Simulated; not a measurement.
# O3Ta3N3, r2SCAN: a self-consistent calculation at fixed positions

Program: an electronic-structure code (development build), plane waves with its own PAW datasets. The cell is disordered. It was generated, and needn't be a real material.

## Input

Lengths are in Å, energies in eV and positions fractional. Keys for the starting density, mixing and convergence are left out.

```yaml
crystal:
  lattice:
    - [4.460495, -0.914333, 0.017248]
    - [1.06296, 8.049595, -1.397013]
    - [1.039302, 0.653849, 5.602471]
  atoms:
    - { symbol: O, position: [0.54591, 0.375556, 0.142039] }
    - { symbol: Ta, position: [0.721438, 0.67628, 0.835695] }
    - { symbol: O, position: [0.183334, 0.453184, 0.865295] }
    - { symbol: O, position: [0.356997, 0.459, 0.489359] }
    - { symbol: Ta, position: [0.238878, 0.998296, 0.006634] }
    - { symbol: Ta, position: [0.680729, 0.028868, 0.468946] }
    - { symbol: "N", position: [0.797402, 0.205728, 0.90968] }
    - { symbol: "N", position: [0.934778, 0.583854, 0.274488] }
    - { symbol: "N", position: [0.741382, 0.363129, 0.619151] }
kpoints:
  mp_grid: { grid: [4, 3, 3], shift: [0.0, 0.5, 0.5] }
magnetization:
  spin_polarized: false
scf:
  occupations: { method: fermi_dirac, width: 0.1163 }
  lower_state_search: "off"
hamiltonian:
  pseudopotentials: { kind: paw }
  xc: r2scan
basis:
  ecutwfc: 500
```

## Result

- Free energy: -32652.8445 eV per cell, -3628.0938 eV per atom (its zero depends on the PAW datasets)
- Energy extrapolated to zero smearing: -32652.5867 eV per cell
- Valence electrons: 72
- k-points at the start of the run: 19
- Spin: not polarised

Electrons near each atom are the smooth valence density's integral over a sphere (radii in Å: O 0.95, Ta 1.40, N 1.02). The spheres may overlap, only waves up to 11 Å⁻¹ are summed, and the values aren't ionic charges.

| Atom | Electrons |
|---|---|
| O 1 | 5.15 |
| Ta 2 | 10.26 |
| O 3 | 5.18 |
| O 4 | 5.13 |
| Ta 5 | 10.43 |
| Ta 6 | 10.43 |
| N 7 | 4.17 |
| N 8 | 4.04 |
| N 9 | 4.09 |

Long-wave Fourier components of the smooth valence density, as its integral over the cell times exp(-iG·r), in electrons:

| h k l | d, Å | Re | Im |
|---|---|---|---|
| 0 1 0 | 8.217 | -3.42 | -4.63 |
| 0 0 1 | 5.662 | 6.92 | 6.75 |
| 0 1 -1 | 4.707 | 4.03 | 6.32 |
| 0 1 1 | 4.619 | -1.67 | -1.21 |
| 1 0 0 | 4.486 | -6.07 | 10.2 |
| 0 2 0 | 4.108 | 18.1 | -0.36 |
| 1 -1 0 | 4.052 | 0.94 | -3.81 |
| 1 1 0 | 3.832 | -1.78 | 3.73 |
| 1 0 1 | 3.819 | 0.60 | -7.48 |
| 1 -1 1 | 3.560 | -1.08 | -9.78 |
| 1 1 1 | 3.374 | 5.48 | -18.1 |
| 0 2 -1 | 3.357 | -7.09 | 4.93 |
| 0 2 1 | 3.294 | -3.67 | -7.65 |
| 1 0 -1 | 3.275 | 8.35 | -9.50 |

This state isn't known to be the ground state.
